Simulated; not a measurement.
# Se4Au4, a composed functional: a self-consistent calculation at fixed positions

Program: an electronic-structure code (development build), plane waves with its own PAW datasets. The cell is disordered. It was generated, and needn't be a real material.

## Input

Lengths are in Å, energies in eV and positions fractional. Keys for the starting density, mixing and convergence are left out.

```yaml
crystal:
  lattice:
    - [4.726828, -0.170324, 0.099667]
    - [-1.09133, 7.690992, 0.432353]
    - [-1.054472, 0.385625, 5.309938]
  atoms:
    - { symbol: Se, position: [0.051861, 0.759835, 0.94589] }
    - { symbol: Se, position: [0.47577, 0.789117, 0.376497] }
    - { symbol: Se, position: [0.85771, 0.17311, 0.627639] }
    - { symbol: Se, position: [0.012125, 0.981403, 0.295691] }
    - { symbol: Au, position: [0.360954, 0.350793, 0.409774] }
    - { symbol: Au, position: [0.480082, 0.546558, 0.884797] }
    - { symbol: Au, position: [0.456133, 0.088258, 0.980358] }
    - { symbol: Au, position: [0.940848, 0.577704, 0.499551] }
kpoints:
  mp_grid: { grid: [4, 3, 4], shift: [0.5, 0.5, 0.0] }
magnetization:
  spin_polarized: false
scf:
  occupations: { method: fermi_dirac }
  lower_state_search: "off"
hamiltonian:
  pseudopotentials: { kind: paw }
  xc: { exchange: { slater: 0.84, rpw86: 0.16 }, correlation: lda }
basis:
  ecutwfc: 420
```

## Result

- Free energy: -73381.4952 eV per cell, -9172.6869 eV per atom (its zero depends on the PAW datasets)
- Energy extrapolated to zero smearing: -73381.4137 eV per cell
- Valence electrons: 140
- k-points at the start of the run: 24
- Spin: not polarised

Electrons near each atom are the smooth valence density's integral over a sphere (radii in Å: Se 1.40, Au 1.40). The spheres may overlap, only waves up to 11 Å⁻¹ are summed, and the values aren't ionic charges.

| Atom | Electrons |
|---|---|
| Se 1 | 14.73 |
| Se 2 | 14.74 |
| Se 3 | 14.70 |
| Se 4 | 14.75 |
| Au 5 | 17.60 |
| Au 6 | 17.58 |
| Au 7 | 17.61 |
| Au 8 | 17.64 |

Long-wave Fourier components of the smooth valence density, as the integral over the cell of the density times exp(-iG·r), in electrons:

| h k l | d, Å | Re | Im |
|---|---|---|---|
| 0 1 0 | 7.601 | -1.48 | 7.72 |
| 0 0 1 | 5.301 | -11.9 | -4.40 |
| 0 1 1 | 4.628 | 19.5 | -3.76 |
| 1 0 0 | 4.603 | -4.43 | -9.13 |
| 1 -1 0 | 4.232 | 7.69 | -8.17 |
| 0 1 -1 | 4.113 | 6.88 | 21.9 |
| 0 2 0 | 3.800 | 3.31 | -18.3 |
| 1 0 -1 | 3.775 | -6.28 | -10.0 |
| 1 -1 -1 | 3.711 | -0.57 | -8.03 |
| 1 1 0 | 3.696 | 11.0 | 13.6 |
| 0 2 1 | 3.289 | 32.4 | -15.2 |
| 1 0 1 | 3.238 | -26.7 | -8.75 |
| 1 -2 0 | 3.177 | -18.0 | 8.59 |
| 1 1 -1 | 3.125 | 7.68 | 1.92 |

This state isn't known to be the ground state.
